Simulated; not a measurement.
# Yb6Sn9, PBE: a self-consistent calculation at fixed positions

Program: an electronic-structure code (development build), plane waves with its own PAW datasets. The cell is a crystal's, with a point defect. It was generated, and needn't be a real material.

## Input

Lengths are in Å, energies in eV and positions fractional. Keys for the starting density, mixing and convergence are left out.

```yaml
crystal:
  lattice:
    - [4.98562, 3.985534, -0.002063]
    - [4.989985, -3.990981, 0.00224]
    - [-0.00018, 0.005467, -10.15846]
  atoms:
    - { symbol: Yb, position: [0.103629, 0.900398, 0.716935] }
    - { symbol: Yb, position: [0.876251, 0.159475, 0.229729] }
    - { symbol: Yb, position: [0.284725, 0.254426, 0.002909] }
    - { symbol: Yb, position: [0.723754, 0.650266, 0.495548] }
    - { symbol: Yb, position: [0.715586, 0.6507, 0.031065] }
    - { symbol: Yb, position: [0.270097, 0.335966, 0.487247] }
    - { symbol: Sn, position: [0.00624, 0.406713, 0.715083] }
    - { symbol: Sn, position: [0.013059, 0.588018, 0.217263] }
    - { symbol: Sn, position: [0.425645, 0.006689, 0.307914] }
    - { symbol: Sn, position: [0.502488, 0.022044, 0.74392] }
    - { symbol: Sn, position: [0.203178, 0.808342, 0.084346] }
    - { symbol: Sn, position: [0.247814, 0.791628, 0.46534] }
    - { symbol: Sn, position: [0.824776, 0.269282, 0.96472] }
    - { symbol: Sn, position: [0.553562, 0.529168, 0.745661] }
    - { symbol: Sn, position: [0.478082, 0.529718, 0.26978] }
kpoints:
  mp_grid: { grid: [3, 3, 2], shift: [0.5, 0.0, 0.0] }
magnetization:
  spin_polarized: false
scf:
  occupations: { method: fermi_dirac }
  lower_state_search: "off"
hamiltonian:
  pseudopotentials: { kind: paw }
  xc: pbe
basis:
  ecutwfc: 420
```

## Result

- Free energy: -136988.3054 eV per cell, -9132.5537 eV per atom (its zero depends on the PAW datasets)
- Energy extrapolated to zero smearing: -136988.0296 eV per cell
- Valence electrons: 270
- k-points at the start of the run: 10
- Spin: not polarised

Electrons near each atom are the smooth valence density's integral over a sphere (radii in Å: Yb 1.40, Sn 1.40). The spheres may overlap, only waves up to 11 Å⁻¹ are summed, and the values aren't ionic charges.

| Atom | Electrons |
|---|---|
| Yb 1 | 22.10 |
| Yb 2 | 22.11 |
| Yb 3 | 22.04 |
| Yb 4 | 22.11 |
| Yb 5 | 22.33 |
| Yb 6 | 22.19 |
| Sn 7 | 12.37 |
| Sn 8 | 12.61 |
| Sn 9 | 12.48 |
| Sn 10 | 12.26 |
| Sn 11 | 12.49 |
| Sn 12 | 12.58 |
| Sn 13 | 12.53 |
| Sn 14 | 12.31 |
| Sn 15 | 12.49 |

Long-wave Fourier components of the smooth valence density, as its integral over the cell times exp(-iG·r), in electrons:

| h k l | d, Å | Re | Im |
|---|---|---|---|
| 0 0 1 | 10.159 | 1.83 | -13.3 |
| 0 1 0 | 6.233 | -22.0 | 2.23 |
| 1 0 0 | 6.226 | 3.93 | -15.3 |
| 0 1 -1 | 5.315 | 8.58 | -25.0 |
| 0 1 1 | 5.311 | 1.09 | -11.5 |
| 1 0 1 | 5.311 | 17.3 | 18.4 |
| 1 0 -1 | 5.307 | 0.89 | 17.1 |
| 0 0 2 | 5.079 | 5.10 | -18.5 |
| 1 1 0 | 4.988 | -11.2 | -35.3 |
| 1 1 -1 | 4.477 | 0.97 | -3.91 |
| 1 1 1 | 4.477 | 10.9 | -12.1 |
| 1 -1 0 | 3.988 | 28.1 | -20.1 |
| 0 1 -2 | 3.939 | -49.9 | 0.76 |
| 1 0 2 | 3.937 | -14.6 | -31.2 |

This state isn't known to be the ground state.
